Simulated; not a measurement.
# Br, a composed functional: a self-consistent calculation at fixed positions

Program: an electronic-structure code (development build), plane waves with its own PAW datasets. The system is an isolated atom, molecule or cluster in a periodic box.

## Input

Lengths are in Å, energies in eV and positions fractional. Keys for the starting density, mixing and convergence are left out.

```yaml
crystal:
  lattice:
    - [10.060555, 0.0, 0.0]
    - [0.0, 8.582312, 0.0]
    - [0.0, 0.0, 10.727158]
  atoms:
    - { symbol: Br, position: [0.869946, 0.784087, 0.47411] }
kpoints:
  mp_grid: { grid: [1, 1, 1], shift: [0.0, 0.0, 0.0] }
magnetization:
  spin_polarized: false
scf:
  occupations: { method: fermi_dirac }
  lower_state_search: "off"
hamiltonian:
  pseudopotentials: { kind: paw }
  xc: { exchange: r2scan, correlation: pbesol }
basis:
  ecutwfc: 500
```

## Result

- Free energy: -2797.3827 eV per cell, -2797.3827 eV per atom (its zero depends on the PAW datasets)
- Energy extrapolated to zero smearing: -2797.2476 eV per cell
- Valence electrons: 7
- k-points at the start of the run: 1
- Spin: not polarised

Electrons near each atom are the smooth valence density's integral over a sphere (radii in Å: Br 1.40). The spheres may overlap, only waves up to 11 Å⁻¹ are summed, and the values aren't ionic charges.

| Atom | Electrons |
|---|---|
| Br 1 | 5.74 |

Long-wave Fourier components of the smooth valence density, as its integral over the cell times exp(-iG·r), in electrons:

| h k l | d, Å | Re | Im |
|---|---|---|---|
| 0 0 1 | 10.727 | -6.42 | -1.05 |
| 1 0 0 | 10.061 | 4.41 | 4.70 |
| 0 1 0 | 8.582 | 1.33 | 6.11 |
| 1 0 1 | 7.338 | -3.34 | -4.97 |
| 1 0 -1 | 7.338 | -4.75 | -3.65 |
| 0 1 1 | 6.702 | -0.30 | -5.80 |
| 0 1 -1 | 6.702 | -2.14 | -5.40 |
| 1 1 0 | 6.529 | -3.26 | 4.74 |
| 1 -1 0 | 6.529 | 4.94 | -2.96 |
| 1 1 1 | 5.577 | 3.71 | -3.86 |
| 1 1 -1 | 5.577 | 2.28 | -4.84 |
| 1 -1 1 | 5.577 | -4.98 | 1.97 |
| 1 -1 -1 | 5.577 | -4.09 | 3.46 |
| 0 0 2 | 5.364 | 4.97 | 1.67 |

This state isn't known to be the ground state.
